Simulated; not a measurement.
# O3CoNd, PBE with spin-orbit coupling: a self-consistent calculation at fixed positions

Program: an electronic-structure code (development build), plane waves with its own PAW datasets. The cell is strained, with displaced atoms. It was generated, and needn't be a real material.

## Input

Lengths are in Å, energies in eV and positions fractional. Keys for the starting density, mixing and convergence are left out.

```yaml
crystal:
  lattice:
    - [3.644536, 0.018601, -0.030125]
    - [0.018601, 3.709873, 0.025048]
    - [-0.030125, 0.025048, 3.715801]
  atoms:
    - { symbol: O, position: [0.481825, 0.501261, 0.0333] }
    - { symbol: O, position: [0.016029, 0.534837, 0.526303] }
    - { symbol: O, position: [0.51786, 0.993221, 0.495895] }
    - { symbol: Co, position: [0.535212, 0.502329, 0.48165], spin: 3, spin_axis: [-0.00811, 0.00674, 0.99994] }
    - { symbol: Nd, position: [0.99182, 0.998554, 0.988279], spin: 3, spin_axis: [-0.00811, 0.00674, 0.99994] }
kpoints:
  mp_grid: { grid: [5, 5, 5], shift: [0.5, 0.5, 0.0] }
magnetization:
  noncollinear: true
  spin_orbit: true
scf:
  occupations: { method: cold, width: 0.0139 }
hamiltonian:
  pseudopotentials: { kind: paw_fr }
  xc: pbe
basis:
  ecutwfc: 420
```

## Result

- Free energy: -14169.2279 eV per cell, -2833.8456 eV per atom (its zero depends on the PAW datasets)
- Energy extrapolated to zero smearing: -14169.2279 eV per cell
- Valence electrons: 49
- k-points at the start of the run: 125
- Spin: spinor wavefunctions
- Total spin moment of the cell: about (-0.9, 2.4, 1.2) μB

Electrons near each atom are the smooth valence density's integral over a sphere (radii in Å: O 0.95, Co 1.39, Nd 1.40). The spheres may overlap, only waves up to 11 Å⁻¹ are summed, and the values aren't ionic charges. The spin moments are the program's own, under a smooth weight round each atom that overlaps its neighbours', so an atom can show some of a neighbour's spin and they needn't add up to the total.

| Atom | Electrons | Spin moment (x, y, z), μB |
|---|---|---|
| O 1 | 5.82 | 0.00, 0.00, 0.00 |
| O 2 | 5.79 | 0.00, 0.00, 0.00 |
| O 3 | 5.77 | 0.00, 0.00, 0.00 |
| Co 4 | 18.91 | 0.01, -0.04, -0.02 |
| Nd 5 | 11.54 | -0.85, 2.32, 1.18 |

Long-wave Fourier components of the smooth valence density, as the integral over the cell of the density times exp(-iG·r), in electrons:

| h k l | d, Å | Re | Im |
|---|---|---|---|
| 0 0 1 | 3.715 | -10.4 | -1.29 |
| 0 1 0 | 3.709 | -10.3 | 1.62 |
| 1 0 0 | 3.644 | -10.0 | 2.89 |
| 0 1 1 | 2.643 | 12.8 | 0.70 |
| 1 0 -1 | 2.623 | 12.5 | -6.12 |
| 1 1 0 | 2.613 | 12.8 | -0.37 |
| 0 1 -1 | 2.607 | 12.8 | -2.96 |
| 1 -1 0 | 2.586 | 12.6 | -1.52 |
| 1 0 1 | 2.580 | 12.8 | 0.55 |
| 1 -1 -1 | 2.144 | 3.76 | 4.57 |
| 1 1 -1 | 2.139 | 3.99 | 3.69 |
| 1 1 1 | 2.135 | 3.17 | -0.33 |
| 1 -1 1 | 2.102 | 3.31 | 0.47 |
| 0 0 2 | 1.858 | 19.0 | 0.56 |

This state isn't known to be the ground state. An open f shell has many self-consistent states, and a run often ends in a higher one.
